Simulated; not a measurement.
# Cs3Se2O8H, a composed functional: a self-consistent calculation at fixed positions

Program: an electronic-structure code (development build), plane waves with its own PAW datasets. The cell is strained, with displaced atoms. It was generated, and needn't be a real material.

## Input

Lengths are in Å, energies in eV and positions fractional. Keys for the starting density, mixing and convergence are left out.

```yaml
crystal:
  lattice:
    - [5.525408, 3.222706, -0.060409]
    - [5.537198, -3.242824, 0.111984]
    - [3.24004, 0.204921, -7.940429]
  atoms:
    - { symbol: Cs, position: [0.997384, 0.004613, 0.999058] }
    - { symbol: Cs, position: [0.199396, 0.195767, 0.391925] }
    - { symbol: Cs, position: [0.802837, 0.802334, 0.607296] }
    - { symbol: Se, position: [0.428905, 0.429838, 0.764368] }
    - { symbol: Se, position: [0.570319, 0.575537, 0.236645] }
    - { symbol: O, position: [0.697347, 0.272938, 0.310756] }
    - { symbol: O, position: [0.722256, 0.303223, 0.690794] }
    - { symbol: O, position: [0.300904, 0.722362, 0.692235] }
    - { symbol: O, position: [0.276172, 0.696935, 0.30817] }
    - { symbol: O, position: [0.389829, 0.392762, 0.977011] }
    - { symbol: O, position: [0.609639, 0.608714, 0.022398] }
    - { symbol: O, position: [0.28296, 0.292116, 0.736897] }
    - { symbol: O, position: [0.712182, 0.712945, 0.263146] }
    - { symbol: H, position: [0.500014, 0.49985, 0.998243] }
kpoints:
  mp_grid: { grid: [4, 3, 3], shift: [0.0, 0.5, 0.0] }
magnetization:
  spin_polarized: false
scf:
  occupations: { method: gaussian, width: 0.0745 }
  lower_state_search: "off"
hamiltonian:
  pseudopotentials: { kind: paw }
  xc: { exchange: { rpbe: 0.38, slater: 0.62 }, correlation: pbe }
basis:
  ecutwfc: 420
```

## Result

- Free energy: -31844.5396 eV per cell, -2274.6100 eV per atom (its zero depends on the PAW datasets)
- Energy extrapolated to zero smearing: -31844.5396 eV per cell
- Valence electrons: 108
- k-points at the start of the run: 19
- Spin: not polarised

Electrons near each atom are the smooth valence density's integral over a sphere (radii in Å: Cs 1.40, Se 1.40, O 0.95, H 0.66). The spheres may overlap, only waves up to 11 Å⁻¹ are summed, and the values aren't ionic charges.

| Atom | Electrons |
|---|---|
| Cs 1 | 6.68 |
| Cs 2 | 6.67 |
| Cs 3 | 6.67 |
| Se 4 | 18.16 |
| Se 5 | 18.02 |
| O 6 | 5.65 |
| O 7 | 5.79 |
| O 8 | 5.72 |
| O 9 | 5.79 |
| O 10 | 5.74 |
| O 11 | 5.72 |
| O 12 | 5.69 |
| O 13 | 5.72 |
| H 14 | 0.68 |

Long-wave Fourier components of the smooth valence density, as its integral over the cell times exp(-iG·r), in electrons:

| h k l | d, Å | Re | Im |
|---|---|---|---|
| 0 0 1 | 7.947 | 1.36 | 0.07 |
| 0 1 0 | 5.524 | -31.8 | 0.29 |
| 1 0 0 | 5.409 | -31.7 | -0.07 |
| 1 1 1 | 5.308 | -18.1 | 0.24 |
| 1 1 0 | 5.130 | 28.1 | -0.03 |
| 1 0 1 | 5.079 | 9.76 | 0.18 |
| 0 1 1 | 4.909 | 9.77 | -0.58 |
| 0 1 -1 | 4.237 | -21.9 | 0.53 |
| 1 0 -1 | 4.040 | -21.5 | -0.29 |
| 0 0 2 | 3.974 | -32.1 | 0.36 |
| 1 1 2 | 3.933 | -17.1 | 0.28 |
| 1 1 -1 | 3.722 | 31.5 | -0.50 |
| 1 0 2 | 3.651 | 33.2 | 0.14 |
| 0 1 2 | 3.494 | 32.2 | -0.55 |

This state isn't known to be the ground state.
